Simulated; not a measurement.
# IO2, a composed functional: a self-consistent calculation at fixed positions

Program: an electronic-structure code (development build), plane waves with its own PAW datasets. The system is an isolated atom, molecule or cluster in a periodic box.

## Input

Lengths are in Å, energies in eV and positions fractional. Keys for the starting density, mixing and convergence are left out.

```yaml
crystal:
  lattice:
    - [12.403674, 0.0, 0.0]
    - [0.0, 14.124505, 0.0]
    - [0.0, 0.0, 12.831933]
  atoms:
    - { symbol: I, position: [0.48700004, 0.484553482, 0.452036189] }
    - { symbol: O, position: [0.532356461, 0.589330871, 0.489930474] }
    - { symbol: O, position: [0.467643539, 0.410669129, 0.547963811] }
kpoints:
  mp_grid: { grid: [1, 1, 1], shift: [0, 0, 0] }
magnetization:
  spin_polarized: false
scf:
  occupations: { method: methfessel_paxton, width: 0.0117 }
hamiltonian:
  pseudopotentials: { kind: paw }
  xc:
    exchange: pbe
    correlation: pbe
    exx: { coeff: 0.206, omega: 0.287 }
total_charge: 1
basis:
  ecutwfc: 420
```

## Result

- Free energy: -8635.9993 eV per cell, -2878.6664 eV per atom (its zero depends on the PAW datasets)
- Valence electrons: 28
- k-points at the start of the run: 1
- Spin: not polarised

Electrons near each atom are the smooth valence density's integral over a sphere (radii in Å: I 1.40, O 0.95). The spheres may overlap, only waves up to 11 Å⁻¹ are summed, and the values aren't ionic charges.

| Atom | Electrons |
|---|---|
| I 1 | 16.51 |
| O 2 | 5.74 |
| O 3 | 5.79 |

Long-wave Fourier components of the smooth valence density, as its integral over the cell times exp(-iG·r), in electrons:

| h k l | d, Å | Re | Im |
|---|---|---|---|
| 0 1 0 | 14.124 | -25.5 | -1.47 |
| 0 0 1 | 12.832 | -26.3 | -3.06 |
| 1 0 0 | 12.404 | -27.0 | -1.23 |
| 0 1 1 | 9.498 | 24.7 | 4.40 |
| 0 1 -1 | 9.498 | 23.2 | -1.94 |
| 1 1 0 | 9.320 | 23.2 | 2.62 |
| 1 -1 0 | 9.320 | 26.0 | -0.23 |
| 1 0 1 | 8.918 | 25.5 | 4.07 |
| 1 0 -1 | 8.918 | 25.3 | -1.89 |
| 1 1 1 | 7.541 | -22.5 | -5.46 |
| 1 1 -1 | 7.541 | -21.1 | 0.93 |
| 1 -1 1 | 7.541 | -23.8 | -2.85 |
| 1 -1 -1 | 7.541 | -25.2 | 3.11 |
| 0 2 0 | 7.062 | 19.0 | 2.73 |

This state isn't known to be the ground state.
